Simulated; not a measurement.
# Ca4Cd2As4, PBE: a self-consistent calculation at fixed positions

Program: an electronic-structure code (development build), plane waves with its own PAW datasets. The cell is a slab in vacuum. It was generated, and needn't be a real material.

## Input

Lengths are in Å, energies in eV and positions fractional. Keys for the starting density, mixing and convergence are left out.

```yaml
crystal:
  lattice:
    - [7.030334, 0.0, 0.0]
    - [-0.054292, -8.483697, 0.0]
    - [0.0, 0.0, 11.214645]
  atoms:
    - { symbol: Ca, position: [0.416879, 0.449504, 0.025237] }
    - { symbol: Ca, position: [0.943239, 0.671925, 0.182253] }
    - { symbol: Ca, position: [0.718321, 0.145946, 0.083854] }
    - { symbol: Ca, position: [0.234546, 0.97256, 0.139855] }
    - { symbol: Cd, position: [0.613482, 0.909441, 0.317442] }
    - { symbol: Cd, position: [0.058657, 0.316197, 0.256402] }
    - { symbol: As, position: [0.948049, 0.986864, 0.308903] }
    - { symbol: As, position: [0.446738, 0.218826, 0.269693] }
    - { symbol: As, position: [0.01025, 0.400854, 0.064336] }
    - { symbol: As, position: [0.470884, 0.685748, 0.178549] }
kpoints:
  mp_grid: { grid: [3, 2, 1], shift: [0.0, 0.0, 0.0] }
magnetization:
  spin_polarized: false
scf:
  occupations: { method: fermi_dirac }
  lower_state_search: "off"
hamiltonian:
  pseudopotentials: { kind: paw }
  xc: pbe
basis:
  ecutwfc: 420
```

## Result

- Free energy: -43202.0184 eV per cell, -4320.2018 eV per atom (its zero depends on the PAW datasets)
- Energy extrapolated to zero smearing: -43201.9717 eV per cell
- Valence electrons: 140
- k-points at the start of the run: 4
- Spin: not polarised

Electrons near each atom are the smooth valence density's integral over a sphere (radii in Å: Ca 1.40, Cd 1.40, As 1.40). The spheres may overlap, only waves up to 11 Å⁻¹ are summed, and the values aren't ionic charges.

| Atom | Electrons |
|---|---|
| Ca 1 | 8.44 |
| Ca 2 | 8.43 |
| Ca 3 | 8.42 |
| Ca 4 | 8.49 |
| Cd 5 | 18.79 |
| Cd 6 | 18.83 |
| As 7 | 14.06 |
| As 8 | 13.89 |
| As 9 | 14.24 |
| As 10 | 13.99 |

Long-wave Fourier components of the smooth valence density, as the integral over the cell of the density times exp(-iG·r), in electrons:

| h k l | d, Å | Re | Im |
|---|---|---|---|
| 0 0 1 | 11.215 | 31.0 | -106 |
| 0 1 0 | 8.484 | 9.59 | -15.6 |
| 1 0 0 | 7.030 | 3.23 | 0.39 |
| 0 1 1 | 6.766 | -31.8 | -25.4 |
| 0 1 -1 | 6.766 | -16.3 | 8.67 |
| 1 0 1 | 5.957 | 4.72 | -10.8 |
| 1 0 -1 | 5.957 | 2.86 | -6.20 |
| 0 0 2 | 5.607 | -46.2 | -17.2 |
| 1 -1 0 | 5.430 | 0.51 | 34.8 |
| 1 1 0 | 5.396 | -21.2 | -1.98 |
| 1 -1 1 | 4.887 | 15.5 | -0.61 |
| 1 -1 -1 | 4.887 | -35.8 | 6.00 |
| 1 1 1 | 4.863 | 1.33 | 13.5 |
| 1 1 -1 | 4.863 | 8.32 | -27.5 |

This state isn't known to be the ground state.
